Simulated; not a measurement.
# Si4Bi4, a composed functional: a self-consistent calculation at fixed positions

Program: an electronic-structure code (development build), plane waves with its own PAW datasets. The cell is a known structure type with other elements put in, at an estimated volume, with no exact symmetry. It was generated, and needn't be a real material.

## Input

Lengths are in Å, energies in eV and positions fractional. Keys for the starting density, mixing and convergence are left out.

```yaml
crystal:
  lattice:
    - [8.19673416, -0.01708169, 0.06009214]
    - [-0.00828373, 3.8981316, 0.00689643]
    - [0.04338134, 0.01026646, 5.93714366]
  atoms:
    - { symbol: Si, position: [0.033992, 0.329397, 0.588409] }
    - { symbol: Si, position: [0.440621, 0.745856, 0.099478] }
    - { symbol: Si, position: [0.506695, 0.269537, 0.857567] }
    - { symbol: Si, position: [0.975862, 0.770948, 0.417028] }
    - { symbol: Bi, position: [0.186264, 0.25506, 0.081449] }
    - { symbol: Bi, position: [0.321437, 0.79377, 0.634305] }
    - { symbol: Bi, position: [0.694581, 0.295905, 0.357332] }
    - { symbol: Bi, position: [0.810393, 0.788492, 0.875792] }
kpoints:
  mp_grid: { grid: [3, 5, 3], shift: [0.0, 0.5, 0.0] }
magnetization:
  spin_polarized: false
scf:
  occupations: { method: gaussian, width: 0.1366 }
  lower_state_search: "off"
hamiltonian:
  pseudopotentials: { kind: paw }
  xc: { exchange: rpw86, correlation: pbe }
basis:
  ecutwfc: 420
```

## Result

- Free energy: -52513.4383 eV per cell, -6564.1798 eV per atom (its zero depends on the PAW datasets)
- Energy extrapolated to zero smearing: -52513.4164 eV per cell
- Valence electrons: 76
- k-points at the start of the run: 23
- Spin: not polarised

Electrons near each atom are the smooth valence density's integral over a sphere (radii in Å: Si 1.40, Bi 1.40). The spheres may overlap, only waves up to 11 Å⁻¹ are summed, and the values aren't ionic charges.

| Atom | Electrons |
|---|---|
| Si 1 | 3.54 |
| Si 2 | 3.31 |
| Si 3 | 3.34 |
| Si 4 | 3.54 |
| Bi 5 | 12.81 |
| Bi 6 | 12.85 |
| Bi 7 | 12.74 |
| Bi 8 | 12.74 |

Long-wave Fourier components of the smooth valence density, as its integral over the cell times exp(-iG·r), in electrons:

| h k l | d, Å | Re | Im |
|---|---|---|---|
| 1 0 0 | 8.196 | -0.07 | -0.65 |
| 0 0 1 | 5.937 | 2.82 | 2.88 |
| 1 0 1 | 4.842 | 8.28 | -2.42 |
| 1 0 -1 | 4.775 | 1.71 | -1.62 |
| 2 0 0 | 4.098 | -21.6 | 2.11 |
| 0 1 0 | 3.898 | 0.97 | -0.01 |
| 1 -1 0 | 3.526 | 0.56 | -1.40 |
| 1 1 0 | 3.514 | -0.19 | -3.00 |
| 2 0 1 | 3.396 | -18.5 | -1.20 |
| 2 0 -1 | 3.350 | 13.0 | -1.58 |
| 0 1 1 | 3.264 | -18.0 | 2.84 |
| 0 1 -1 | 3.253 | 20.9 | -6.51 |
| 1 1 1 | 3.037 | -19.7 | 0.42 |
| 1 -1 1 | 3.036 | 19.0 | 5.49 |

This state isn't known to be the ground state.
